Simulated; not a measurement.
# Ce2As2I2, a composed functional: a self-consistent calculation at fixed positions

Program: an electronic-structure code (development build), plane waves with its own PAW datasets. The cell is a known structure type with other elements put in, then strained and with its atoms displaced. It was generated, and needn't be a real material.

## Input

Lengths are in Å, energies in eV and positions fractional. Keys for the starting density, mixing and convergence are left out.

```yaml
crystal:
  lattice:
    - [2.507707, 4.296971, 0.003172]
    - [-2.449316, 4.263259, 0.06274]
    - [-0.106935, 0.068315, 8.877634]
  atoms:
    - { symbol: Ce, position: [0.966616, 0.017139, 0.998592] }
    - { symbol: Ce, position: [0.977238, 0.07257, 0.517421] }
    - { symbol: As, position: [0.338717, 0.34372, 0.257052] }
    - { symbol: As, position: [0.66847, 0.687892, 0.761055] }
    - { symbol: I, position: [0.340877, 0.37004, 0.75495] }
    - { symbol: I, position: [0.700807, 0.610781, 0.227386] }
kpoints:
  mp_grid: { grid: [4, 4, 2], shift: [0.0, 0.0, 0.0] }
magnetization:
  spin_polarized: false
scf:
  occupations: { method: fermi_dirac, width: 0.0174 }
  lower_state_search: "off"
hamiltonian:
  pseudopotentials: { kind: paw }
  xc:
    exchange: { pbe: { weight: 1.0, kappa: 0.732, mu: 0.15 } }
    correlation: pbesol
basis:
  ecutwfc: 420
```

## Result

- Free energy: -37593.3230 eV per cell, -6265.5538 eV per atom (its zero depends on the PAW datasets)
- Energy extrapolated to zero smearing: -37593.3049 eV per cell
- Valence electrons: 88
- k-points at the start of the run: 20
- Spin: not polarised

Electrons near each atom are the smooth valence density's integral over a sphere (radii in Å: Ce 1.40, As 1.40, I 1.40). The spheres may overlap, only waves up to 11 Å⁻¹ are summed, and the values aren't ionic charges.

| Atom | Electrons |
|---|---|
| Ce 1 | 9.23 |
| Ce 2 | 9.21 |
| As 3 | 13.94 |
| As 4 | 13.96 |
| I 5 | 15.11 |
| I 6 | 15.13 |

Long-wave Fourier components of the smooth valence density, as its integral over the cell times exp(-iG·r), in electrons:

| h k l | d, Å | Re | Im |
|---|---|---|---|
| 0 0 1 | 8.875 | 3.17 | 1.37 |
| 0 0 2 | 4.437 | -35.5 | -1.56 |
| 1 0 0 | 4.315 | -9.14 | 4.30 |
| 1 1 0 | 4.279 | -6.62 | 0.62 |
| 0 1 0 | 4.263 | -16.4 | -3.93 |
| 1 0 -1 | 3.901 | -2.40 | 4.58 |
| 0 1 1 | 3.886 | -4.49 | 7.81 |
| 1 1 1 | 3.878 | -3.62 | 0.25 |
| 1 0 1 | 3.860 | 0.63 | 1.26 |
| 1 1 -1 | 3.831 | 2.19 | 0.39 |
| 0 1 -1 | 3.800 | 2.66 | 0.49 |
| 0 1 2 | 3.119 | 34.7 | -2.51 |
| 1 0 -2 | 3.114 | 25.4 | 2.36 |
| 1 1 2 | 3.105 | 22.7 | -4.36 |

This state isn't known to be the ground state.
